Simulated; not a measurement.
# GdNdIr4, PBE: a self-consistent calculation at fixed positions

Program: an electronic-structure code (development build), plane waves with its own PAW datasets. The cell is a crystal's, with a point defect. It was generated, and needn't be a real material.

## Input

Lengths are in Å, energies in eV and positions fractional. Keys for the starting density, mixing and convergence are left out.

```yaml
crystal:
  lattice:
    - [-0.034734, 3.877535, 3.743719]
    - [3.860691, 0.01021, 3.698775]
    - [3.946908, 3.918808, -0.076008]
  atoms:
    - { symbol: Gd, position: [0.004853, 0.050385, 0.947594], spin: 7.0 }
    - { symbol: Nd, position: [0.252896, 0.268184, 0.236706], spin: 3.0 }
    - { symbol: Ir, position: [0.632198, 0.640842, 0.559127], spin: 1.0 }
    - { symbol: Ir, position: [0.07403, 0.618138, 0.62854], spin: 1.0 }
    - { symbol: Ir, position: [0.610875, 0.639675, 0.116549], spin: 1.0 }
    - { symbol: Ir, position: [0.620542, 0.136781, 0.602894], spin: 1.0 }
kpoints:
  mp_grid: { grid: [4, 4, 4], shift: [0.5, 0.0, 0.0] }
magnetization:
  spin_polarized: true
scf:
  occupations: { method: fermi_dirac }
hamiltonian:
  pseudopotentials: { kind: paw }
  xc: pbe
basis:
  ecutwfc: 420
```

## Result

- Free energy: -64408.2712 eV per cell, -10734.7119 eV per atom (its zero depends on the PAW datasets)
- Energy extrapolated to zero smearing: -64408.1594 eV per cell
- Valence electrons: 100
- k-points at the start of the run: 32
- Spin: collinear
- Total spin moment of the cell: about 10.2 μB

Electrons near each atom are the smooth valence density's integral over a sphere (radii in Å: Gd 1.40, Nd 1.40, Ir 1.40). The spheres may overlap, only waves up to 11 Å⁻¹ are summed, and the values aren't ionic charges. The spin moments are the program's own, from other spheres that don't overlap.

| Atom | Electrons | Spin moment, μB |
|---|---|---|
| Gd 1 | 15.83 | 6.92 |
| Nd 2 | 11.65 | 3.15 |
| Ir 3 | 16.10 | -0.10 |
| Ir 4 | 16.08 | -0.06 |
| Ir 5 | 16.04 | -0.09 |
| Ir 6 | 16.04 | -0.10 |

Long-wave Fourier components of the smooth valence density, as its integral over the cell times exp(-iG·r), in electrons:

| h k l | d, Å | Re | Im |
|---|---|---|---|
| 0 0 1 | 4.531 | -8.55 | 8.33 |
| 1 0 0 | 4.468 | -3.44 | 11.4 |
| 1 1 1 | 4.412 | -2.36 | -11.0 |
| 0 1 0 | 4.398 | -6.06 | 5.47 |
| 0 1 1 | 3.919 | 7.73 | 1.01 |
| 1 0 1 | 3.893 | 4.55 | 3.51 |
| 1 1 0 | 3.758 | -2.23 | -3.77 |
| 1 1 2 | 2.780 | 16.4 | 1.37 |
| 1 0 -1 | 2.756 | 14.2 | -12.4 |
| 1 -1 0 | 2.744 | 15.0 | 1.96 |
| 0 1 -1 | 2.714 | 12.1 | -7.42 |
| 2 1 1 | 2.693 | 16.8 | -6.02 |
| 1 2 1 | 2.671 | 13.6 | -2.71 |
| 0 1 2 | 2.384 | 14.5 | 19.4 |

This state isn't known to be the ground state. An open f shell has many self-consistent states, and a run often ends in a higher one.
